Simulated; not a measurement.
# Mn2Lu4Se8, a composed functional: a self-consistent calculation at fixed positions

Program: an electronic-structure code (development build), plane waves with its own PAW datasets. The cell is a known structure type with other elements put in, at an estimated volume. It was generated, and needn't be a real material.

## Input

Lengths are in Å, energies in eV and positions fractional. Keys for the starting density, mixing and convergence are left out.

```yaml
crystal:
  lattice:
    - [0.0, 5.692977, 5.692977]
    - [5.692977, 0.0, 5.692977]
    - [5.692977, 5.692977, 0.0]
  atoms:
    - { symbol: Mn, position: [0.0, 0.0, 0.0] }
    - { symbol: Mn, position: [0.25, 0.25, 0.25] }
    - { symbol: Lu, position: [0.625, 0.625, 0.625] }
    - { symbol: Lu, position: [0.125, 0.625, 0.625] }
    - { symbol: Lu, position: [0.625, 0.625, 0.125] }
    - { symbol: Lu, position: [0.625, 0.125, 0.625] }
    - { symbol: Se, position: [0.373, 0.373, 0.373] }
    - { symbol: Se, position: [0.369, 0.877, 0.877] }
    - { symbol: Se, position: [0.373, 0.373, 0.881] }
    - { symbol: Se, position: [0.877, 0.369, 0.877] }
    - { symbol: Se, position: [0.881, 0.373, 0.373] }
    - { symbol: Se, position: [0.877, 0.877, 0.877] }
    - { symbol: Se, position: [0.373, 0.881, 0.373] }
    - { symbol: Se, position: [0.877, 0.877, 0.369] }
kpoints:
  mp_grid: { grid: [3, 3, 3], shift: [0.0, 0.0, 0.0] }
magnetization:
  spin_polarized: false
scf:
  occupations: { method: fermi_dirac, width: 0.028 }
  lower_state_search: "off"
hamiltonian:
  pseudopotentials: { kind: paw }
  xc: { exchange: b88, correlation: pbe }
basis:
  ecutwfc: 420
```

## Result

- Free energy: -110735.9097 eV per cell, -7909.7078 eV per atom (its zero depends on the PAW datasets)
- Energy extrapolated to zero smearing: -110735.8785 eV per cell
- Valence electrons: 258
- k-points at the start of the run: 4
- Spin: not polarised

Electrons near each atom are the smooth valence density's integral over a sphere (radii in Å: Mn 1.40, Lu 1.40, Se 1.40). The spheres may overlap, only waves up to 11 Å⁻¹ are summed, and the values aren't ionic charges.

| Atom | Electrons |
|---|---|
| Mn 1 | 14.39 |
| Mn 2 | 14.39 |
| Lu 3 | 22.71 |
| Lu 4 | 22.71 |
| Lu 5 | 22.71 |
| Lu 6 | 22.71 |
| Se 7 | 15.11 |
| Se 8 | 15.11 |
| Se 9 | 15.11 |
| Se 10 | 15.11 |
| Se 11 | 15.11 |
| Se 12 | 15.11 |
| Se 13 | 15.11 |
| Se 14 | 15.11 |

Long-wave Fourier components of the smooth valence density, as its integral over the cell times exp(-iG·r), in electrons:

| h k l | d, Å | Re | Im |
|---|---|---|---|
| 0 0 1 | 6.574 | -16.7 | 16.7 |
| 0 1 0 | 6.574 | -16.7 | 16.7 |
| 1 0 0 | 6.574 | -16.7 | 16.7 |
| 1 1 1 | 6.574 | -16.7 | -16.7 |
| 0 1 -1 | 4.026 | 23.9 | 0.00 |
| 1 0 -1 | 4.026 | 23.9 | 0.00 |
| 1 1 2 | 4.026 | 23.9 | 0.00 |
| 1 2 1 | 4.026 | 23.9 | 0.00 |
| 1 -1 0 | 4.026 | 23.9 | 0.00 |
| 2 1 1 | 4.026 | 23.9 | 0.00 |
| 0 1 2 | 3.433 | 37.6 | 37.6 |
| 0 2 1 | 3.433 | 37.6 | 37.6 |
| 1 0 2 | 3.433 | 37.6 | 37.6 |
| 1 1 -1 | 3.433 | 37.6 | -37.6 |

This state isn't known to be the ground state.
